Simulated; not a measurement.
# V, r2SCAN: a self-consistent calculation at fixed positions

Program: an electronic-structure code (development build), plane waves with its own PAW datasets. The cell matches entry 4001362 of the Crystallography Open Database, at 1.007 times its volume per atom.

## Input

Lengths are in Å, energies in eV and positions fractional. Keys for the starting density, mixing and convergence are left out.

```yaml
crystal:
  lattice:
    - [-1.517701, 1.517701, 1.517701]
    - [1.517701, -1.517701, 1.517701]
    - [1.517701, 1.517701, -1.517701]
  atoms:
    - { symbol: V, position: [0.0, 0.0, 0.0] }
kpoints:
  mp_grid: { grid: [8, 8, 8], shift: [0.0, 0.0, 0.0] }
magnetization:
  spin_polarized: false
scf:
  occupations: { method: tetrahedron }
  lower_state_search: "off"
hamiltonian:
  pseudopotentials: { kind: paw }
  xc: r2scan
basis:
  ecutwfc: 500
```

## Result

- Free energy: -2917.0498 eV per cell, -2917.0498 eV per atom (its zero depends on the PAW datasets)
- Valence electrons: 13
- k-points at the start of the run: 29
- Spin: not polarised

Electrons near each atom are the smooth valence density's integral over a sphere (radii in Å: V 1.40). The spheres may overlap, only waves up to 11 Å⁻¹ are summed, and the values aren't ionic charges.

| Atom | Electrons |
|---|---|
| V 1 | 12.39 |

Long-wave Fourier components of the smooth valence density, as its integral over the cell times exp(-iG·r), in electrons:

| h k l | d, Å | Re | Im |
|---|---|---|---|
| 0 0 1 | 2.146 | 6.10 | 0.00 |
| 0 1 0 | 2.146 | 6.10 | 0.00 |
| 0 1 -1 | 2.146 | 6.10 | 0.00 |
| 1 0 0 | 2.146 | 6.10 | 0.00 |
| 1 0 -1 | 2.146 | 6.10 | 0.00 |
| 1 -1 0 | 2.146 | 6.10 | 0.00 |
| 1 -1 -1 | 1.518 | 3.82 | 0.00 |
| 1 1 -1 | 1.518 | 3.82 | 0.00 |
| 1 -1 1 | 1.518 | 3.82 | 0.00 |
| 2 0 -1 | 1.239 | 2.46 | 0.00 |
| 2 -1 0 | 1.239 | 2.46 | 0.00 |
| 2 -1 -1 | 1.239 | 2.46 | 0.00 |
| 0 1 1 | 1.239 | 2.46 | 0.00 |
| 0 1 -2 | 1.239 | 2.46 | 0.00 |

This state isn't known to be the ground state.
